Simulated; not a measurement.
# CsEuCl3Al, PBE: a self-consistent calculation at fixed positions

Program: an electronic-structure code (development build), plane waves with its own PAW datasets. The cell is a crystal's, with a point defect. It was generated, and needn't be a real material.

## Input

Lengths are in Å, energies in eV and positions fractional. Keys for the starting density, mixing and convergence are left out.

```yaml
crystal:
  lattice:
    - [5.568131, 0.053217, 0.052146]
    - [0.053217, 5.624164, -0.020659]
    - [0.052436, -0.020774, 5.76483]
  atoms:
    - { symbol: Cs, position: [0.962173, 0.005472, 0.004914] }
    - { symbol: Eu, position: [0.495992, 0.497574, 0.484814] }
    - { symbol: Cl, position: [0.503489, 0.499067, 0.948669] }
    - { symbol: Cl, position: [0.999513, 0.509774, 0.505109] }
    - { symbol: Cl, position: [0.513598, 0.009753, 0.496414] }
    - { symbol: Al, position: [0.187408, 0.498825, 0.136073] }
kpoints:
  mp_grid: { grid: [3, 3, 3], shift: [0.0, 0.0, 0.5] }
magnetization:
  spin_polarized: false
scf:
  occupations: { method: fermi_dirac }
  lower_state_search: "off"
hamiltonian:
  pseudopotentials: { kind: paw }
  xc: pbe
basis:
  ecutwfc: 420
```

## Result

- Free energy: -18212.1772 eV per cell, -3035.3629 eV per atom (its zero depends on the PAW datasets)
- Energy extrapolated to zero smearing: -18211.7379 eV per cell
- Valence electrons: 50
- k-points at the start of the run: 14
- Spin: not polarised

Electrons near each atom are the smooth valence density's integral over a sphere (radii in Å: Cs 1.40, Eu 1.40, Cl 1.28, Al 1.40). The spheres may overlap, only waves up to 11 Å⁻¹ are summed, and the values aren't ionic charges.

| Atom | Electrons |
|---|---|
| Cs 1 | 6.71 |
| Eu 2 | 14.91 |
| Cl 3 | 6.39 |
| Cl 4 | 6.30 |
| Cl 5 | 6.23 |
| Al 6 | 2.58 |

Long-wave Fourier components of the smooth valence density, as its integral over the cell times exp(-iG·r), in electrons:

| h k l | d, Å | Re | Im |
|---|---|---|---|
| 0 0 1 | 5.764 | -12.5 | -1.17 |
| 0 1 0 | 5.623 | -15.4 | -0.49 |
| 1 0 0 | 5.567 | -12.7 | -0.04 |
| 1 0 1 | 4.042 | 11.4 | -0.18 |
| 0 1 -1 | 4.040 | 11.2 | -0.18 |
| 0 1 1 | 4.010 | 11.1 | 0.17 |
| 1 1 0 | 3.994 | 11.1 | 3.51 |
| 1 0 -1 | 3.967 | 13.3 | 0.94 |
| 1 -1 0 | 3.919 | 10.9 | 2.14 |
| 1 1 1 | 3.295 | 5.12 | 0.12 |
| 1 1 -1 | 3.271 | 3.72 | -0.47 |
| 1 -1 1 | 3.269 | 5.00 | 1.58 |
| 1 -1 -1 | 3.213 | 3.53 | 1.01 |
| 0 0 2 | 2.882 | 21.2 | 3.17 |

This state isn't known to be the ground state.
